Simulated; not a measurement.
# NbRu, r2SCAN: a self-consistent calculation at fixed positions

Program: an electronic-structure code (development build), plane waves with its own PAW datasets. The cell is a known structure type with other elements put in, then strained and with its atoms displaced. It was generated, and needn't be a real material.

## Input

Lengths are in Å, energies in eV and positions fractional. Keys for the starting density, mixing and convergence are left out.

```yaml
crystal:
  lattice:
    - [2.971917, -0.000628, 0.001618]
    - [-0.000628, 2.968612, 0.00143]
    - [0.001806, 0.001596, 3.315617]
  atoms:
    - { symbol: Nb, position: [0.487435, 0.495663, 0.519627] }
    - { symbol: Ru, position: [0.997517, 0.01003, 0.989091] }
kpoints:
  mp_grid: { grid: [6, 6, 5], shift: [0.5, 0.5, 0.0] }
magnetization:
  spin_polarized: false
scf:
  occupations: { method: fermi_dirac }
  lower_state_search: "off"
hamiltonian:
  pseudopotentials: { kind: paw }
  xc: r2scan
basis:
  ecutwfc: 500
```

## Result

- Free energy: -10454.6312 eV per cell, -5227.3156 eV per atom (its zero depends on the PAW datasets)
- Energy extrapolated to zero smearing: -10454.5962 eV per cell
- Valence electrons: 29
- k-points at the start of the run: 90
- Spin: not polarised

Electrons near each atom are the smooth valence density's integral over a sphere (radii in Å: Nb 1.40, Ru 1.40). The spheres may overlap, only waves up to 11 Å⁻¹ are summed, and the values aren't ionic charges.

| Atom | Electrons |
|---|---|
| Nb 1 | 11.70 |
| Ru 2 | 15.58 |

Long-wave Fourier components of the smooth valence density, as its integral over the cell times exp(-iG·r), in electrons:

| h k l | d, Å | Re | Im |
|---|---|---|---|
| 0 0 1 | 3.316 | 3.05 | 1.68 |
| 1 0 0 | 2.972 | 2.90 | -0.39 |
| 0 1 0 | 2.969 | 2.87 | -0.80 |
| 1 0 1 | 2.214 | 11.1 | 0.37 |
| 0 1 1 | 2.213 | 11.1 | -0.38 |
| 1 0 -1 | 2.212 | 11.0 | 0.53 |
| 0 1 -1 | 2.211 | 11.0 | -0.22 |
| 1 -1 0 | 2.101 | 10.2 | 0.70 |
| 1 1 0 | 2.100 | 10.2 | 0.13 |
| 1 1 1 | 1.775 | 1.71 | 0.14 |
| 1 -1 1 | 1.775 | 1.67 | 0.87 |
| 1 -1 -1 | 1.774 | 1.75 | -0.45 |
| 1 1 -1 | 1.773 | 1.75 | -1.17 |
| 0 0 2 | 1.658 | 6.21 | -0.05 |

This state isn't known to be the ground state.
